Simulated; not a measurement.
# Cr4Ca4, PBE: a self-consistent calculation at fixed positions

Program: an electronic-structure code (development build), plane waves with its own PAW datasets. The cell is a known structure type with other elements put in, then strained and with its atoms displaced. It was generated, and needn't be a real material.

## Input

Lengths are in Å, energies in eV and positions fractional. Keys for the starting density, mixing and convergence are left out.

```yaml
crystal:
  lattice:
    - [6.581268, -0.007211, 0.051642]
    - [-0.006654, 6.017034, -0.051564]
    - [0.028933, -0.031311, 3.658933]
  atoms:
    - { symbol: Cr, position: [0.185567, 0.017204, 0.292193] }
    - { symbol: Cr, position: [0.822371, 0.986324, 0.73522] }
    - { symbol: Cr, position: [0.69243, 0.529869, 0.724287] }
    - { symbol: Cr, position: [0.322033, 0.499286, 0.272665] }
    - { symbol: Ca, position: [0.571171, 0.205215, 0.276493] }
    - { symbol: Ca, position: [0.397394, 0.796596, 0.757871] }
    - { symbol: Ca, position: [0.081038, 0.305779, 0.745565] }
    - { symbol: Ca, position: [0.946942, 0.701624, 0.278489] }
kpoints:
  mp_grid: { grid: [3, 3, 5], shift: [0.0, 0.0, 0.5] }
magnetization:
  spin_polarized: false
scf:
  occupations: { method: fermi_dirac }
  lower_state_search: "off"
hamiltonian:
  pseudopotentials: { kind: paw }
  xc: pbe
basis:
  ecutwfc: 420
```

## Result

- Free energy: -20762.8556 eV per cell, -2595.3569 eV per atom (its zero depends on the PAW datasets)
- Energy extrapolated to zero smearing: -20762.5626 eV per cell
- Valence electrons: 96
- k-points at the start of the run: 23
- Spin: not polarised

Electrons near each atom are the smooth valence density's integral over a sphere (radii in Å: Cr 1.40, Ca 1.40). The spheres may overlap, only waves up to 11 Å⁻¹ are summed, and the values aren't ionic charges.

| Atom | Electrons |
|---|---|
| Cr 1 | 13.40 |
| Cr 2 | 13.27 |
| Cr 3 | 13.27 |
| Cr 4 | 13.40 |
| Ca 5 | 8.92 |
| Ca 6 | 9.01 |
| Ca 7 | 9.01 |
| Ca 8 | 9.06 |

Long-wave Fourier components of the smooth valence density, as its integral over the cell times exp(-iG·r), in electrons:

| h k l | d, Å | Re | Im |
|---|---|---|---|
| 1 0 0 | 6.581 | 1.56 | -2.68 |
| 0 1 0 | 6.016 | -0.56 | 2.12 |
| 1 -1 0 | 4.445 | 13.2 | -0.88 |
| 1 1 0 | 4.436 | 8.29 | 0.24 |
| 0 0 1 | 3.658 | -9.12 | 0.43 |
| 2 0 0 | 3.290 | -13.2 | 1.59 |
| 1 0 1 | 3.219 | -25.1 | 2.03 |
| 1 0 -1 | 3.176 | 23.4 | -1.12 |
| 0 1 -1 | 3.150 | 3.50 | -0.03 |
| 0 1 1 | 3.102 | -4.14 | 0.58 |
| 0 2 0 | 3.008 | 17.9 | -3.21 |
| 2 -1 0 | 2.889 | 16.5 | 1.72 |
| 2 1 0 | 2.884 | -17.2 | -1.24 |
| 1 -1 1 | 2.857 | -20.1 | 4.05 |

This state isn't known to be the ground state.
